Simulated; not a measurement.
# C4Pt2Rb4, PBE: a self-consistent calculation at fixed positions

Program: an electronic-structure code (development build), plane waves with its own PAW datasets. The cell is strained, with displaced atoms. It was generated, and needn't be a real material.

## Input

Lengths are in Å, energies in eV and positions fractional. Keys for the starting density, mixing and convergence are left out.

```yaml
crystal:
  lattice:
    - [5.143763, -0.038769, 0.003593]
    - [-2.60196, 4.509025, 5.015681]
    - [2.608954, -4.543071, 5.049573]
  atoms:
    - { symbol: C, position: [0.987489, 0.179273, 0.187702] }
    - { symbol: C, position: [0.019315, 0.68241, 0.697681] }
    - { symbol: C, position: [0.989004, 0.291799, 0.313727] }
    - { symbol: C, position: [0.997964, 0.787264, 0.820361] }
    - { symbol: Pt, position: [0.965625, 0.001742, 0.014424] }
    - { symbol: Pt, position: [0.984146, 0.508915, 0.502902] }
    - { symbol: Rb, position: [0.317251, 0.963475, 0.323898] }
    - { symbol: Rb, position: [0.336329, 0.465386, 0.797689] }
    - { symbol: Rb, position: [0.647671, 0.520203, 0.201979] }
    - { symbol: Rb, position: [0.66042, 0.019342, 0.702711] }
kpoints:
  mp_grid: { grid: [4, 3, 3], shift: [0.0, 0.5, 0.0] }
magnetization:
  spin_polarized: false
scf:
  occupations: { method: fermi_dirac }
  lower_state_search: "off"
hamiltonian:
  pseudopotentials: { kind: paw }
  xc: pbe
basis:
  ecutwfc: 420
```

## Result

- Free energy: -39117.6728 eV per cell, -3911.7673 eV per atom (its zero depends on the PAW datasets)
- Energy extrapolated to zero smearing: -39117.6726 eV per cell
- Valence electrons: 88
- k-points at the start of the run: 19
- Spin: not polarised

Electrons near each atom are the smooth valence density's integral over a sphere (radii in Å: C 1.06, Pt 1.40, Rb 1.40). The spheres may overlap, only waves up to 11 Å⁻¹ are summed, and the values aren't ionic charges.

| Atom | Electrons |
|---|---|
| C 1 | 4.81 |
| C 2 | 4.79 |
| C 3 | 4.47 |
| C 4 | 4.62 |
| Pt 5 | 17.53 |
| Pt 6 | 17.40 |
| Rb 7 | 7.51 |
| Rb 8 | 7.51 |
| Rb 9 | 7.50 |
| Rb 10 | 7.50 |

Long-wave Fourier components of the smooth valence density, as its integral over the cell times exp(-iG·r), in electrons:

| h k l | d, Å | Re | Im |
|---|---|---|---|
| 0 0 1 | 6.737 | -0.82 | -0.72 |
| 0 1 0 | 6.692 | -0.05 | 0.92 |
| 0 1 1 | 5.032 | 15.6 | -3.24 |
| 1 0 1 | 4.582 | 0.82 | 1.32 |
| 1 -1 0 | 4.577 | -0.11 | 1.09 |
| 0 1 -1 | 4.506 | 29.6 | 1.06 |
| 1 -1 1 | 4.496 | 29.3 | 2.85 |
| 1 0 0 | 4.439 | 28.5 | 3.88 |
| 0 0 2 | 3.368 | 1.47 | -0.98 |
| 1 0 2 | 3.361 | 34.2 | 1.22 |
| 0 2 0 | 3.346 | 33.6 | -1.39 |
| 1 -2 0 | 3.345 | 0.55 | 7.32 |
| 1 -1 -1 | 3.332 | 33.0 | 7.15 |
| 1 1 1 | 3.325 | 1.34 | 0.13 |

This state isn't known to be the ground state.
